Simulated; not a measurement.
# AuGa2Li, revPBE: a self-consistent calculation at fixed positions

Program: an electronic-structure code (development build), plane waves with its own PAW datasets. The cell is a known structure type with other elements put in, then strained and with its atoms displaced. It was generated, and needn't be a real material.

## Input

Lengths are in Å, energies in eV and positions fractional. Keys for the starting density, mixing and convergence are left out.

```yaml
crystal:
  lattice:
    - [-0.044115, 3.152265, 3.054766]
    - [2.991239, 0.001898, 3.008753]
    - [3.040872, 3.155885, -0.047735]
  atoms:
    - { symbol: Au, position: [0.524901, 0.4592, 0.526634] }
    - { symbol: Ga, position: [0.299173, 0.231719, 0.240767] }
    - { symbol: Ga, position: [0.745673, 0.75259, 0.767677] }
    - { symbol: Li, position: [0.998747, 0.968711, 0.034971] }
kpoints:
  mp_grid: { grid: [5, 5, 5], shift: [0.0, 0.0, 0.0] }
magnetization:
  spin_polarized: false
scf:
  occupations: { method: methfessel_paxton, width: 0.0226 }
  lower_state_search: "off"
hamiltonian:
  pseudopotentials: { kind: paw }
  xc: revpbe
basis:
  ecutwfc: 420
```

## Result

- Free energy: -20939.3108 eV per cell, -5234.8277 eV per atom (its zero depends on the PAW datasets)
- Energy extrapolated to zero smearing: -20939.3108 eV per cell
- Valence electrons: 48
- k-points at the start of the run: 63
- Spin: not polarised

Electrons near each atom are the smooth valence density's integral over a sphere (radii in Å: Au 1.40, Ga 1.40, Li 1.40). The spheres may overlap, only waves up to 11 Å⁻¹ are summed, and the values aren't ionic charges.

| Atom | Electrons |
|---|---|
| Au 1 | 18.08 |
| Ga 2 | 12.19 |
| Ga 3 | 12.20 |
| Li 4 | 3.00 |

Long-wave Fourier components of the smooth valence density, as its integral over the cell times exp(-iG·r), in electrons:

| h k l | d, Å | Re | Im |
|---|---|---|---|
| 0 0 1 | 3.598 | -9.58 | 1.74 |
| 1 0 0 | 3.592 | -14.5 | 2.59 |
| 1 1 1 | 3.522 | -10.9 | 0.83 |
| 0 1 0 | 3.519 | -9.56 | -2.91 |
| 1 0 1 | 3.153 | -4.89 | -1.18 |
| 1 1 0 | 3.054 | -4.53 | 3.25 |
| 0 1 1 | 3.037 | -4.45 | 0.59 |
| 0 1 -1 | 2.195 | 23.5 | 5.08 |
| 2 1 1 | 2.193 | 23.5 | -5.53 |
| 1 1 2 | 2.189 | 23.9 | -4.36 |
| 1 0 -1 | 2.188 | 23.8 | -1.19 |
| 1 -1 0 | 2.186 | 23.0 | -6.24 |
| 1 2 1 | 2.121 | 23.4 | 0.73 |
| 1 0 2 | 1.896 | -4.26 | 2.39 |

This state isn't known to be the ground state.
